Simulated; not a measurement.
# Pb2Br2P2H2, a composed functional: a self-consistent calculation at fixed positions

Program: an electronic-structure code (development build), plane waves with its own PAW datasets. The cell is a known structure type with other elements put in, at an estimated volume. It was generated, and needn't be a real material.

## Input

Lengths are in Å, energies in eV and positions fractional. Keys for the starting density, mixing and convergence are left out.

```yaml
crystal:
  lattice:
    - [0.0, 4.292426, 0.0]
    - [5.820919, -2.146213, 0.0]
    - [-2.273528, 2.146213, -6.89064]
  atoms:
    - { symbol: Pb, position: [0.1719, 0.103, 0.7592] }
    - { symbol: Pb, position: [0.8281, 0.897, 0.2408] }
    - { symbol: Br, position: [0.4332, 0.6754, 0.809] }
    - { symbol: Br, position: [0.5668, 0.3246, 0.191] }
    - { symbol: P, position: [0.198, 0.805, 0.409] }
    - { symbol: P, position: [0.802, 0.195, 0.591] }
    - { symbol: H, position: [0.108, 0.626, 0.41] }
    - { symbol: H, position: [0.892, 0.374, 0.59] }
kpoints:
  mp_grid: { grid: [3, 2, 2], shift: [0, 0, 0] }
magnetization:
  spin_polarized: false
scf:
  occupations: { method: fermi_dirac, width: 0.1481 }
hamiltonian:
  pseudopotentials: { kind: paw }
  xc:
    exchange: pbe
    correlation: pbe
    exx: { coeff: 0.211, omega: 0.247 }
basis:
  ecutwfc: 420
```

## Result

The hybrid ran on the mesh above. Its free energy and density were then corrected to a 5×3×3 mesh, by adding the change that a PBE run showed between the two meshes.

- Free energy: -30925.9408 eV per cell, -3865.7426 eV per atom (its zero depends on the PAW datasets)
- Valence electrons: 54
- k-points at the start of the run: 8
- Spin: not polarised

Electrons near each atom are the smooth valence density's integral over a sphere (radii in Å: Pb 1.40, Br 1.40, P 1.39, H 0.66). The spheres may overlap, only waves up to 11 Å⁻¹ are summed, and the values aren't ionic charges.

| Atom | Electrons |
|---|---|
| Pb 1 | 12.03 |
| Pb 2 | 12.03 |
| Br 3 | 6.02 |
| Br 4 | 6.02 |
| P 5 | 5.13 |
| P 6 | 5.13 |
| H 7 | 1.11 |
| H 8 | 1.11 |

Long-wave Fourier components of the smooth valence density, as its integral over the cell times exp(-iG·r), in electrons:

| h k l | d, Å | Re | Im |
|---|---|---|---|
| 0 0 1 | 6.891 | -2.70 | 0.00 |
| 0 1 0 | 5.528 | 14.3 | 0.00 |
| 0 1 -1 | 5.175 | -10.3 | 0.00 |
| 1 0 0 | 3.965 | 4.08 | 0.00 |
| 1 -1 1 | 3.965 | 4.08 | 0.00 |
| 0 1 1 | 3.773 | 6.39 | 0.00 |
| 1 0 1 | 3.731 | 11.1 | 0.00 |
| 1 -1 0 | 3.731 | 11.1 | 0.00 |
| 0 1 -2 | 3.449 | -2.74 | 0.00 |
| 0 0 2 | 3.445 | -19.6 | 0.00 |
| 1 0 -1 | 3.203 | -17.6 | 0.00 |
| 1 -1 2 | 3.203 | -17.6 | 0.00 |
| 0 2 -1 | 2.898 | -17.3 | 0.00 |
| 1 1 0 | 2.877 | 5.11 | 0.00 |

This state isn't known to be the ground state.
